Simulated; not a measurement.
# Sc2Au2Ge2, r2SCAN: a self-consistent calculation at fixed positions

Program: an electronic-structure code (development build), plane waves with its own PAW datasets. The cell is a known structure type with other elements put in, at an estimated volume. It was generated, and needn't be a real material.

## Input

Lengths are in Å, energies in eV and positions fractional. Keys for the starting density, mixing and convergence are left out.

```yaml
crystal:
  lattice:
    - [4.211306, 0.0, 0.0]
    - [-2.105653, 3.647099, 0.0]
    - [0.0, 0.0, 6.801879]
  atoms:
    - { symbol: Sc, position: [0.0, 0.0, 0.5] }
    - { symbol: Au, position: [0.6667, 0.3333, 0.2158] }
    - { symbol: Au, position: [0.6666, 0.3333, 0.7842] }
    - { symbol: Sc, position: [0.0, 0.0, 0.0] }
    - { symbol: Ge, position: [0.3333, 0.6667, 0.297] }
    - { symbol: Ge, position: [0.3334, 0.6667, 0.703] }
kpoints:
  mp_grid: { grid: [5, 5, 3], shift: [0.0, 0.0, 0.5] }
magnetization:
  spin_polarized: false
scf:
  occupations: { method: fermi_dirac, width: 0.0117 }
  lower_state_search: "off"
hamiltonian:
  pseudopotentials: { kind: paw }
  xc: r2scan
basis:
  ecutwfc: 500
```

## Result

- Free energy: -39218.4547 eV per cell, -6536.4091 eV per atom (its zero depends on the PAW datasets)
- Energy extrapolated to zero smearing: -39218.4540 eV per cell
- Valence electrons: 88
- k-points at the start of the run: 24
- Spin: not polarised

Electrons near each atom are the smooth valence density's integral over a sphere (radii in Å: Sc 1.40, Au 1.40, Ge 1.40). The spheres may overlap, only waves up to 11 Å⁻¹ are summed, and the values aren't ionic charges.

| Atom | Electrons |
|---|---|
| Sc 1 | 9.61 |
| Au 2 | 18.27 |
| Au 3 | 18.27 |
| Sc 4 | 9.56 |
| Ge 5 | 13.36 |
| Ge 6 | 13.36 |

Long-wave Fourier components of the smooth valence density, as the integral over the cell of the density times exp(-iG·r), in electrons:

| h k l | d, Å | Re | Im |
|---|---|---|---|
| 0 0 1 | 6.802 | -0.15 | 0.00 |
| 0 1 0 | 3.647 | -9.72 | -5.01 |
| 1 0 0 | 3.647 | -9.73 | 5.00 |
| 1 -1 0 | 3.647 | -9.73 | -5.00 |
| 0 0 2 | 3.401 | -26.8 | 0.00 |
| 0 1 1 | 3.214 | 0.28 | -9.70 |
| 0 1 -1 | 3.214 | 0.28 | -9.70 |
| 1 0 1 | 3.214 | 0.28 | 9.69 |
| 1 0 -1 | 3.214 | 0.28 | 9.71 |
| 1 -1 1 | 3.214 | 0.28 | -9.69 |
| 1 -1 -1 | 3.214 | 0.28 | -9.71 |
| 0 1 2 | 2.487 | 26.4 | 2.74 |
| 0 1 -2 | 2.487 | 26.4 | 2.74 |
| 1 0 2 | 2.487 | 26.4 | -2.74 |

This state isn't known to be the ground state.
